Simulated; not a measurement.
# S2Se6Na6P2, r2SCAN: a self-consistent calculation at fixed positions

Program: an electronic-structure code (development build), plane waves with its own PAW datasets. The cell is a known structure type with other elements put in, at an estimated volume. It was generated, and needn't be a real material.

## Input

Lengths are in Å, energies in eV and positions fractional. Keys for the starting density, mixing and convergence are left out.

```yaml
crystal:
  lattice:
    - [5.078673, 6.165804, 0.0]
    - [5.078673, -6.165804, 0.0]
    - [0.0, 0.0, -6.335778]
  atoms:
    - { symbol: S, position: [0.803, 0.197, 0.3886] }
    - { symbol: S, position: [0.197, 0.803, 0.8886] }
    - { symbol: Se, position: [0.6191, 0.3809, 0.7279] }
    - { symbol: Se, position: [0.3809, 0.6191, 0.2279] }
    - { symbol: Na, position: [0.315, 0.0834, 0.7505] }
    - { symbol: Na, position: [0.685, 0.9166, 0.2505] }
    - { symbol: Na, position: [0.9166, 0.685, 0.7505] }
    - { symbol: Na, position: [0.0834, 0.315, 0.2505] }
    - { symbol: Se, position: [0.6894, 0.9548, 0.7747] }
    - { symbol: Se, position: [0.3106, 0.0452, 0.2747] }
    - { symbol: Se, position: [0.0452, 0.3106, 0.7747] }
    - { symbol: Se, position: [0.9548, 0.6894, 0.2747] }
    - { symbol: P, position: [0.794, 0.206, 0.645] }
    - { symbol: P, position: [0.206, 0.794, 0.145] }
    - { symbol: Na, position: [0.3684, 0.6316, 0.7062] }
    - { symbol: Na, position: [0.6316, 0.3684, 0.2062] }
kpoints:
  mp_grid: { grid: [3, 3, 3], shift: [0.0, 0.0, 0.0] }
magnetization:
  spin_polarized: false
scf:
  occupations: { method: fermi_dirac }
  lower_state_search: "off"
hamiltonian:
  pseudopotentials: { kind: paw }
  xc: r2scan
basis:
  ecutwfc: 500
```

## Result

- Free energy: -45137.8145 eV per cell, -2821.1134 eV per atom (its zero depends on the PAW datasets)
- Energy extrapolated to zero smearing: -45137.8145 eV per cell
- Valence electrons: 172
- k-points at the start of the run: 8
- Spin: not polarised

Electrons near each atom are the smooth valence density's integral over a sphere (radii in Å: S 1.32, Se 1.40, Na 1.40, P 1.39). The spheres may overlap, only waves up to 11 Å⁻¹ are summed, and the values aren't ionic charges.

| Atom | Electrons |
|---|---|
| S 1 | 6.23 |
| S 2 | 6.23 |
| Se 3 | 15.17 |
| Se 4 | 15.17 |
| Na 5 | 8.31 |
| Na 6 | 8.31 |
| Na 7 | 8.31 |
| Na 8 | 8.31 |
| Se 9 | 15.17 |
| Se 10 | 15.17 |
| Se 11 | 15.17 |
| Se 12 | 15.17 |
| P 13 | 6.17 |
| P 14 | 6.17 |
| Na 15 | 8.29 |
| Na 16 | 8.29 |

Long-wave Fourier components of the smooth valence density, as its integral over the cell times exp(-iG·r), in electrons:

| h k l | d, Å | Re | Im |
|---|---|---|---|
| 0 1 0 | 7.840 | -1.97 | 0.00 |
| 1 0 0 | 7.840 | -1.97 | 0.00 |
| 1 -1 0 | 6.166 | -15.4 | 0.00 |
| 1 1 0 | 5.079 | -0.31 | 0.00 |
| 0 1 1 | 4.928 | 18.3 | 7.13 |
| 0 1 -1 | 4.928 | -18.3 | 7.13 |
| 1 0 1 | 4.928 | -18.3 | -7.13 |
| 1 0 -1 | 4.928 | 18.3 | -7.13 |
| 1 -1 1 | 4.419 | -9.46 | 1.74 |
| 1 -1 -1 | 4.419 | 9.46 | 1.74 |
| 0 2 0 | 3.920 | -9.14 | 0.00 |
| 2 0 0 | 3.920 | -9.14 | 0.00 |
| 1 -2 0 | 3.810 | -5.40 | 0.00 |
| 2 -1 0 | 3.810 | -5.40 | 0.00 |

This state isn't known to be the ground state.
